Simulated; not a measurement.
# HfO2Cu, a composed functional: a self-consistent calculation at fixed positions

Program: an electronic-structure code (development build), plane waves with its own PAW datasets. The cell is a known structure type with other elements put in, then strained and with its atoms displaced. It was generated, and needn't be a real material.

## Input

Lengths are in Å, energies in eV and positions fractional. Keys for the starting density, mixing and convergence are left out.

```yaml
crystal:
  lattice:
    - [-0.027943, 2.852505, 0.058022]
    - [3.249904, -1.458551, -0.001124]
    - [-0.114823, 1.316058, -5.170602]
  atoms:
    - { symbol: Hf, position: [0.52289, 0.500219, 0.500517] }
    - { symbol: O, position: [0.341199, 0.904102, 0.206246] }
    - { symbol: O, position: [0.690891, 0.081401, 0.775117] }
    - { symbol: Cu, position: [0.029947, 0.916681, 0.007069], spin: 1.0 }
kpoints:
  mp_grid: { grid: [4, 3, 2], shift: [0, 0, 0] }
magnetization:
  spin_polarized: true
scf:
  occupations: { method: fermi_dirac }
hamiltonian:
  pseudopotentials: { kind: paw }
  xc:
    exchange: pbe
    correlation: pbe
    exx: { coeff: 0.142, omega: 0.331 }
basis:
  ecutwfc: 420
```

## Result

The hybrid ran on the mesh above. Its free energy and density were then corrected to a 7×6×4 mesh, by adding the change that a PBE run showed between the two meshes.

- Free energy: -23478.8266 eV per cell, -5869.7067 eV per atom (its zero depends on the PAW datasets)
- Valence electrons: 57
- k-points at the start of the run: 14
- Spin: collinear
- Total spin moment of the cell: about 0.1 μB

Electrons near each atom are the smooth valence density's integral over a sphere (radii in Å: Hf 1.40, O 0.95, Cu 1.40). The spheres may overlap, only waves up to 11 Å⁻¹ are summed, and the values aren't ionic charges. The spin moments are the program's own, from other spheres that don't overlap.

| Atom | Electrons | Spin moment, μB |
|---|---|---|
| Hf 1 | 23.91 | -0.04 |
| O 2 | 5.94 | 0.03 |
| O 3 | 5.69 | 0.02 |
| Cu 4 | 20.40 | 0.11 |

Long-wave Fourier components of the smooth valence density, as its integral over the cell times exp(-iG·r), in electrons:

| h k l | d, Å | Re | Im |
|---|---|---|---|
| 0 0 1 | 5.195 | -2.72 | -0.56 |
| 0 1 0 | 3.234 | 2.69 | 7.89 |
| 0 1 -1 | 2.782 | 25.6 | 7.60 |
| 0 1 1 | 2.711 | 34.3 | 6.90 |
| 0 0 2 | 2.598 | 22.0 | -2.20 |
| 1 -1 0 | 2.565 | 18.6 | -10.0 |
| 1 0 0 | 2.541 | -5.40 | 0.04 |
| 1 -1 1 | 2.532 | -10.6 | -6.54 |
| 1 0 1 | 2.483 | 20.2 | -4.91 |
| 1 0 -1 | 2.124 | 29.6 | -4.33 |
| 1 -1 -1 | 2.122 | -1.35 | -6.03 |
| 1 -1 2 | 2.067 | 24.2 | -10.4 |
| 0 1 -2 | 2.054 | -9.44 | 7.09 |
| 1 0 2 | 2.026 | -0.71 | -1.30 |

This state isn't known to be the ground state.
